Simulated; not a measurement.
# Zn2GaPbSe4, r2SCAN: a self-consistent calculation at fixed positions

Program: an electronic-structure code (development build), plane waves with its own PAW datasets. The cell is a known structure type with other elements put in, at an estimated volume. It was generated, and needn't be a real material.

## Input

Lengths are in Å, energies in eV and positions fractional. Keys for the starting density, mixing and convergence are left out.

```yaml
crystal:
  lattice:
    - [0.0, 5.860162, 0.0]
    - [5.860162, 0.0, 0.0]
    - [2.930081, 2.930081, -5.784814]
  atoms:
    - { symbol: Zn, position: [0.75, 0.25, 0.5] }
    - { symbol: Zn, position: [0.25, 0.75, 0.5] }
    - { symbol: Ga, position: [0.0, 0.0, 0.0] }
    - { symbol: Pb, position: [0.5, 0.5, 0.0] }
    - { symbol: Se, position: [0.62745, 0.62745, 0.25288] }
    - { symbol: Se, position: [0.37255, 0.88033, 0.74712] }
    - { symbol: Se, position: [0.11967, 0.11967, 0.25288] }
    - { symbol: Se, position: [0.88033, 0.37255, 0.74712] }
kpoints:
  mp_grid: { grid: [4, 4, 3], shift: [0.0, 0.0, 0.0] }
magnetization:
  spin_polarized: false
scf:
  occupations: { method: cold, width: 0.2162 }
  lower_state_search: "off"
hamiltonian:
  pseudopotentials: { kind: paw }
  xc: r2scan
basis:
  ecutwfc: 500
```

## Result

- Free energy: -44276.8991 eV per cell, -5534.6124 eV per atom (its zero depends on the PAW datasets)
- Energy extrapolated to zero smearing: -44276.8909 eV per cell
- Valence electrons: 115
- k-points at the start of the run: 17
- Spin: not polarised

Electrons near each atom are the smooth valence density's integral over a sphere (radii in Å: Zn 1.40, Ga 1.40, Pb 1.40, Se 1.40). The spheres may overlap, only waves up to 11 Å⁻¹ are summed, and the values aren't ionic charges.

| Atom | Electrons |
|---|---|
| Zn 1 | 11.20 |
| Zn 2 | 11.20 |
| Ga 3 | 12.04 |
| Pb 4 | 12.33 |
| Se 5 | 15.22 |
| Se 6 | 15.22 |
| Se 7 | 15.22 |
| Se 8 | 15.22 |

Long-wave Fourier components of the smooth valence density, as its integral over the cell times exp(-iG·r), in electrons:

| h k l | d, Å | Re | Im |
|---|---|---|---|
| 0 0 1 | 5.785 | 0.57 | -0.01 |
| 0 1 0 | 5.228 | 1.17 | 0.00 |
| 0 1 1 | 5.228 | 1.17 | 0.00 |
| 1 0 0 | 5.228 | 1.17 | 0.00 |
| 1 0 1 | 5.228 | 1.17 | 0.00 |
| 1 1 1 | 4.144 | 0.94 | 0.00 |
| 1 -1 0 | 4.144 | 0.94 | 0.00 |
| 1 1 0 | 3.369 | 35.7 | -46.8 |
| 1 1 2 | 3.369 | 35.7 | 46.8 |
| 1 -1 1 | 3.369 | 35.7 | -46.8 |
| 1 -1 -1 | 3.369 | 35.7 | 46.8 |
| 0 1 2 | 3.221 | 0.51 | 0.00 |
| 0 1 -1 | 3.221 | 0.51 | 0.00 |
| 1 0 2 | 3.221 | 0.51 | 0.00 |

This state isn't known to be the ground state.
